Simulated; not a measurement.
# Li4Co2B2S8, r2SCAN: a self-consistent calculation at fixed positions

Program: an electronic-structure code (development build), plane waves with its own PAW datasets. The cell is a known structure type with other elements put in, then strained and with its atoms displaced. It was generated, and needn't be a real material.

## Input

Lengths are in Å, energies in eV and positions fractional. Keys for the starting density, mixing and convergence are left out.

```yaml
crystal:
  lattice:
    - [6.024918, 0.026114, 0.075592]
    - [0.027659, 6.335755, -0.141629]
    - [0.096202, -0.167383, 7.849746]
  atoms:
    - { symbol: Li, position: [0.283977, 0.157322, 0.430719] }
    - { symbol: Li, position: [0.773751, 0.835452, 0.948928] }
    - { symbol: Li, position: [0.312818, 0.657691, 0.213526] }
    - { symbol: Li, position: [0.813563, 0.332877, 0.7062] }
    - { symbol: Co, position: [0.805741, 0.320419, 0.203196] }
    - { symbol: Co, position: [0.286412, 0.687109, 0.709022] }
    - { symbol: B, position: [0.305596, 0.171672, 0.966481] }
    - { symbol: B, position: [0.798023, 0.821524, 0.459408] }
    - { symbol: S, position: [0.424787, 0.332617, 0.199769] }
    - { symbol: S, position: [0.919899, 0.679257, 0.705388] }
    - { symbol: S, position: [0.926337, 0.177606, 0.957725] }
    - { symbol: S, position: [0.430553, 0.822206, 0.464981] }
    - { symbol: S, position: [0.4186, 0.827945, 0.959683] }
    - { symbol: S, position: [0.913887, 0.171936, 0.460096] }
    - { symbol: S, position: [0.426936, 0.355606, 0.702418] }
    - { symbol: S, position: [0.92309, 0.67178, 0.206988] }
kpoints:
  mp_grid: { grid: [3, 3, 3], shift: [0.5, 0.5, 0.5] }
magnetization:
  spin_polarized: false
scf:
  occupations: { method: fermi_dirac }
  lower_state_search: "off"
hamiltonian:
  pseudopotentials: { kind: paw }
  xc: r2scan
basis:
  ecutwfc: 500
```

## Result

- Free energy: -18647.9852 eV per cell, -1165.4991 eV per atom (its zero depends on the PAW datasets)
- Energy extrapolated to zero smearing: -18647.7531 eV per cell
- Valence electrons: 100
- k-points at the start of the run: 14
- Spin: not polarised

Electrons near each atom are the smooth valence density's integral over a sphere (radii in Å: Li 1.40, Co 1.39, B 1.15, S 1.32). The spheres may overlap, only waves up to 11 Å⁻¹ are summed, and the values aren't ionic charges.

| Atom | Electrons |
|---|---|
| Li 1 | 3.10 |
| Li 2 | 3.26 |
| Li 3 | 3.26 |
| Li 4 | 3.24 |
| Co 5 | 16.56 |
| Co 6 | 16.68 |
| B 7 | 2.13 |
| B 8 | 2.15 |
| S 9 | 5.33 |
| S 10 | 5.31 |
| S 11 | 5.31 |
| S 12 | 5.31 |
| S 13 | 5.30 |
| S 14 | 5.28 |
| S 15 | 5.18 |
| S 16 | 5.22 |

Long-wave Fourier components of the smooth valence density, as its integral over the cell times exp(-iG·r), in electrons:

| h k l | d, Å | Re | Im |
|---|---|---|---|
| 0 0 1 | 7.842 | 0.53 | 0.00 |
| 0 1 0 | 6.331 | -11.5 | 0.96 |
| 1 0 0 | 6.023 | 1.30 | 0.02 |
| 0 1 -1 | 5.035 | 23.1 | -6.91 |
| 1 0 1 | 4.836 | 24.0 | 0.11 |
| 0 1 1 | 4.824 | -23.5 | -6.28 |
| 1 0 -1 | 4.720 | -20.6 | 12.9 |
| 1 1 0 | 4.385 | 22.0 | -7.67 |
| 1 -1 0 | 4.343 | -22.4 | 7.64 |
| 0 0 2 | 3.921 | -20.8 | -13.4 |
| 1 -1 1 | 3.880 | -9.08 | -0.13 |
| 1 1 -1 | 3.847 | 8.94 | -6.45 |
| 1 1 1 | 3.808 | -10.8 | 1.51 |
| 1 -1 -1 | 3.724 | 7.20 | -3.30 |

This state isn't known to be the ground state.
